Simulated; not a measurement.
# Pd5ZnSe, a composed functional: a self-consistent calculation at fixed positions

Program: an electronic-structure code (development build), plane waves with its own PAW datasets. The cell is strained, with displaced atoms. It was generated, and needn't be a real material.

## Input

Lengths are in Å, energies in eV and positions fractional. Keys for the starting density, mixing and convergence are left out.

```yaml
crystal:
  lattice:
    - [3.903472, -0.039221, 0.028606]
    - [-0.039221, 3.897147, -0.016614]
    - [0.050242, -0.029181, 6.801368]
  atoms:
    - { symbol: Pd, position: [0.533545, 0.022242, 0.734189] }
    - { symbol: Pd, position: [0.961612, 0.481978, 0.721495] }
    - { symbol: Pd, position: [0.523796, 0.029423, 0.255104] }
    - { symbol: Pd, position: [0.036996, 0.518627, 0.257943] }
    - { symbol: Pd, position: [0.036669, 0.972177, 0.977249] }
    - { symbol: Zn, position: [0.49356, 0.49439, 0.005832] }
    - { symbol: Se, position: [0.99986, 0.017336, 0.521716] }
kpoints:
  mp_grid: { grid: [5, 5, 3], shift: [0.0, 0.5, 0.5] }
magnetization:
  spin_polarized: false
scf:
  occupations: { method: cold, width: 0.0325 }
  lower_state_search: "off"
hamiltonian:
  pseudopotentials: { kind: paw }
  xc: { exchange: { pbe: 0.31, slater: 0.69 }, correlation: pbesol }
basis:
  ecutwfc: 420
```

## Result

- Free energy: -42929.9691 eV per cell, -6132.8527 eV per atom (its zero depends on the PAW datasets)
- Energy extrapolated to zero smearing: -42929.9691 eV per cell
- Valence electrons: 118
- k-points at the start of the run: 38
- Spin: not polarised

Electrons near each atom are the smooth valence density's integral over a sphere (radii in Å: Pd 1.40, Zn 1.40, Se 1.40). The spheres may overlap, only waves up to 11 Å⁻¹ are summed, and the values aren't ionic charges.

| Atom | Electrons |
|---|---|
| Pd 1 | 17.72 |
| Pd 2 | 17.72 |
| Pd 3 | 17.42 |
| Pd 4 | 17.43 |
| Pd 5 | 17.58 |
| Zn 6 | 11.65 |
| Se 7 | 15.56 |

Long-wave Fourier components of the smooth valence density, as its integral over the cell times exp(-iG·r), in electrons:

| h k l | d, Å | Re | Im |
|---|---|---|---|
| 0 0 1 | 6.801 | 6.95 | 3.57 |
| 1 0 0 | 3.903 | 15.9 | 1.53 |
| 0 1 0 | 3.897 | 16.1 | -3.69 |
| 1 0 1 | 3.406 | -15.7 | -0.32 |
| 0 0 2 | 3.400 | -17.3 | -5.13 |
| 0 1 -1 | 3.393 | -8.91 | -0.34 |
| 0 1 1 | 3.369 | -4.56 | 7.42 |
| 1 0 -1 | 3.364 | -3.08 | -7.59 |
| 1 -1 0 | 2.785 | -15.1 | -2.85 |
| 1 1 0 | 2.730 | -11.5 | 6.07 |
| 1 -1 1 | 2.592 | 12.7 | -2.29 |
| 1 0 2 | 2.582 | 13.9 | -6.50 |
| 0 1 -2 | 2.573 | 12.3 | 1.59 |
| 1 -1 -1 | 2.563 | 9.07 | -7.39 |

This state isn't known to be the ground state.
